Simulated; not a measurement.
# Zr2Si2, r2SCAN: a self-consistent calculation at fixed positions

Program: an electronic-structure code (development build), plane waves with its own PAW datasets. The cell matches entry 1530135 of the Crystallography Open Database, at 0.997 times its volume per atom.

## Input

Lengths are in Å, energies in eV and positions fractional. Keys for the starting density, mixing and convergence are left out.

```yaml
crystal:
  lattice:
    - [1.8799381, 4.95306751, 0.0]
    - [1.8799381, -4.95306751, 0.0]
    - [0.0, 0.0, -3.74389373]
  atoms:
    - { symbol: Zr, position: [0.6456, 0.3544, 0.75] }
    - { symbol: Zr, position: [0.3544, 0.6456, 0.25] }
    - { symbol: Si, position: [0.9224, 0.0776, 0.75] }
    - { symbol: Si, position: [0.0776, 0.9224, 0.25] }
kpoints:
  mp_grid: { grid: [5, 5, 5], shift: [0.0, 0.0, 0.0] }
magnetization:
  spin_polarized: false
scf:
  occupations: { method: fermi_dirac }
  lower_state_search: "off"
hamiltonian:
  pseudopotentials: { kind: paw }
  xc: r2scan
basis:
  ecutwfc: 500
```

## Result

- Free energy: -9672.1477 eV per cell, -2418.0369 eV per atom (its zero depends on the PAW datasets)
- Energy extrapolated to zero smearing: -9672.1319 eV per cell
- Valence electrons: 32
- k-points at the start of the run: 27
- Spin: not polarised

Electrons near each atom are the smooth valence density's integral over a sphere (radii in Å: Zr 1.40, Si 1.40). The spheres may overlap, only waves up to 11 Å⁻¹ are summed, and the values aren't ionic charges.

| Atom | Electrons |
|---|---|
| Zr 1 | 10.13 |
| Zr 2 | 10.13 |
| Si 3 | 3.77 |
| Si 4 | 3.77 |

Long-wave Fourier components of the smooth valence density, as its integral over the cell times exp(-iG·r), in electrons:

| h k l | d, Å | Re | Im |
|---|---|---|---|
| 1 -1 0 | 4.953 | -1.81 | 0.00 |
| 0 1 0 | 3.515 | -5.75 | 0.00 |
| 1 0 0 | 3.515 | -5.75 | 0.00 |
| 1 -1 1 | 2.987 | 9.53 | 0.00 |
| 1 -1 -1 | 2.987 | -9.53 | 0.00 |
| 0 1 1 | 2.563 | 8.12 | 0.00 |
| 0 1 -1 | 2.563 | -8.12 | 0.00 |
| 1 0 1 | 2.563 | -8.12 | 0.00 |
| 1 0 -1 | 2.563 | 8.12 | 0.00 |
| 1 -2 0 | 2.481 | 8.43 | 0.00 |
| 2 -1 0 | 2.481 | 8.43 | 0.00 |
| 2 -2 0 | 2.477 | -8.27 | 0.00 |
| 1 -2 1 | 2.068 | -2.76 | 0.00 |
| 1 -2 -1 | 2.068 | 2.76 | 0.00 |

This state isn't known to be the ground state.
